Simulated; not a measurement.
# Cd2W2O8, PBE with spin-orbit coupling: a self-consistent calculation at fixed positions

Program: an electronic-structure code (development build), plane waves with its own PAW datasets. The cell matches entry 9013912 of the Crystallography Open Database, at 1.049 times its volume per atom.

## Input

Lengths are in Å, energies in eV and positions fractional. Keys for the starting density, mixing and convergence are left out.

```yaml
crystal:
  lattice:
    - [5.108784, 0.0, 0.0]
    - [0.0, 5.956184, 0.0]
    - [-0.134771, 0.0, 5.146643]
  atoms:
    - { symbol: Cd, position: [0.5, 0.6977, 0.25] }
    - { symbol: Cd, position: [0.5, 0.3023, 0.75] }
    - { symbol: W, position: [0.0, 0.1785, 0.25] }
    - { symbol: W, position: [0.0, 0.8215, 0.75] }
    - { symbol: O, position: [0.203, 0.098, 0.949] }
    - { symbol: O, position: [0.797, 0.098, 0.551] }
    - { symbol: O, position: [0.797, 0.902, 0.051] }
    - { symbol: O, position: [0.203, 0.902, 0.449] }
    - { symbol: O, position: [0.242, 0.372, 0.383] }
    - { symbol: O, position: [0.758, 0.372, 0.117] }
    - { symbol: O, position: [0.758, 0.628, 0.617] }
    - { symbol: O, position: [0.242, 0.628, 0.883] }
kpoints:
  mp_grid: { grid: [4, 3, 4], shift: [0.0, 0.5, 0.0] }
magnetization:
  noncollinear: true
  spin_orbit: true
scf:
  occupations: { method: fermi_dirac, width: 0.0429 }
hamiltonian:
  pseudopotentials: { kind: paw_fr }
  xc: pbe
basis:
  ecutwfc: 420
```

## Result

- Free energy: -41875.2443 eV per cell, -3489.6037 eV per atom (its zero depends on the PAW datasets)
- Energy extrapolated to zero smearing: -41875.2443 eV per cell
- Valence electrons: 116
- k-points at the start of the run: 20
- Spin: spinor wavefunctions, with every site's spin moment under 0.01 μB

Electrons near each atom are the smooth valence density's integral over a sphere (radii in Å: Cd 1.40, W 1.40, O 0.95). The spheres may overlap, only waves up to 11 Å⁻¹ are summed, and the values aren't ionic charges.

| Atom | Electrons |
|---|---|
| Cd 1 | 18.61 |
| Cd 2 | 18.61 |
| W 3 | 13.33 |
| W 4 | 13.33 |
| O 5 | 5.73 |
| O 6 | 5.73 |
| O 7 | 5.73 |
| O 8 | 5.73 |
| O 9 | 5.72 |
| O 10 | 5.72 |
| O 11 | 5.72 |
| O 12 | 5.72 |

Long-wave Fourier components of the smooth valence density, as its integral over the cell times exp(-iG·r), in electrons:

| h k l | d, Å | Re | Im |
|---|---|---|---|
| 0 1 0 | 5.956 | 1.20 | 0.00 |
| 1 0 0 | 5.107 | -5.31 | 0.00 |
| 0 1 1 | 3.894 | 6.92 | 0.00 |
| 0 1 -1 | 3.894 | -6.92 | 0.00 |
| 1 1 0 | 3.877 | 21.7 | 0.00 |
| 1 -1 0 | 3.877 | 21.7 | 0.00 |
| 1 1 -1 | 3.127 | 39.0 | 0.00 |
| 1 -1 -1 | 3.127 | -39.0 | 0.00 |
| 1 1 1 | 3.067 | -38.2 | 0.00 |
| 1 -1 1 | 3.067 | 38.2 | 0.00 |
| 0 2 0 | 2.978 | -24.8 | 0.00 |
| 0 2 1 | 2.578 | -8.53 | 0.00 |
| 0 2 -1 | 2.578 | 8.53 | 0.00 |
| 0 0 2 | 2.573 | -21.4 | 0.00 |

This state isn't known to be the ground state.
